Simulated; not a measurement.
# HfTe, a composed functional: a self-consistent calculation at fixed positions

Program: an electronic-structure code (development build), plane waves with its own PAW datasets. The cell is a known structure type with other elements put in, at an estimated volume. It was generated, and needn't be a real material.

## Input

Lengths are in Å, energies in eV and positions fractional. Keys for the starting density, mixing and convergence are left out.

```yaml
crystal:
  lattice:
    - [0.0, 3.041007, 3.041007]
    - [3.041007, 0.0, 3.041007]
    - [3.041007, 3.041007, 0.0]
  atoms:
    - { symbol: Hf, position: [0.0, 0.0, 0.0] }
    - { symbol: Te, position: [0.25, 0.25, 0.25] }
kpoints:
  mp_grid: { grid: [5, 5, 5], shift: [0.0, 0.0, 0.0] }
magnetization:
  spin_polarized: false
scf:
  occupations: { method: methfessel_paxton, width: 0.085 }
  lower_state_search: "off"
hamiltonian:
  pseudopotentials: { kind: paw }
  xc: { exchange: { pbe: 0.4, rpw86: 0.6 }, correlation: lyp }
basis:
  ecutwfc: 420
```

## Result

- Free energy: -22758.1812 eV per cell, -11379.0906 eV per atom (its zero depends on the PAW datasets)
- Energy extrapolated to zero smearing: -22758.1797 eV per cell
- Valence electrons: 42
- k-points at the start of the run: 10
- Spin: not polarised

Electrons near each atom are the smooth valence density's integral over a sphere (radii in Å: Hf 1.40, Te 1.40). The spheres may overlap, only waves up to 11 Å⁻¹ are summed, and the values aren't ionic charges.

| Atom | Electrons |
|---|---|
| Hf 1 | 24.24 |
| Te 2 | 14.61 |

Long-wave Fourier components of the smooth valence density, as its integral over the cell times exp(-iG·r), in electrons:

| h k l | d, Å | Re | Im |
|---|---|---|---|
| 0 1 0 | 3.511 | 19.1 | -10.7 |
| 1 0 0 | 3.511 | 19.1 | -10.7 |
| 1 1 1 | 3.511 | 19.1 | 10.7 |
| 0 0 1 | 3.511 | 19.1 | -10.7 |
| 0 1 1 | 3.041 | 7.97 | 0.00 |
| 1 0 1 | 3.041 | 7.97 | 0.00 |
| 1 1 0 | 3.041 | 7.97 | 0.00 |
| 1 1 2 | 2.150 | 19.8 | 0.00 |
| 1 2 1 | 2.150 | 19.8 | 0.00 |
| 1 -1 0 | 2.150 | 19.8 | 0.00 |
| 2 1 1 | 2.150 | 19.8 | 0.00 |
| 0 1 -1 | 2.150 | 19.8 | 0.00 |
| 1 0 -1 | 2.150 | 19.8 | 0.00 |
| 1 2 2 | 1.834 | 10.8 | -5.22 |

This state isn't known to be the ground state.
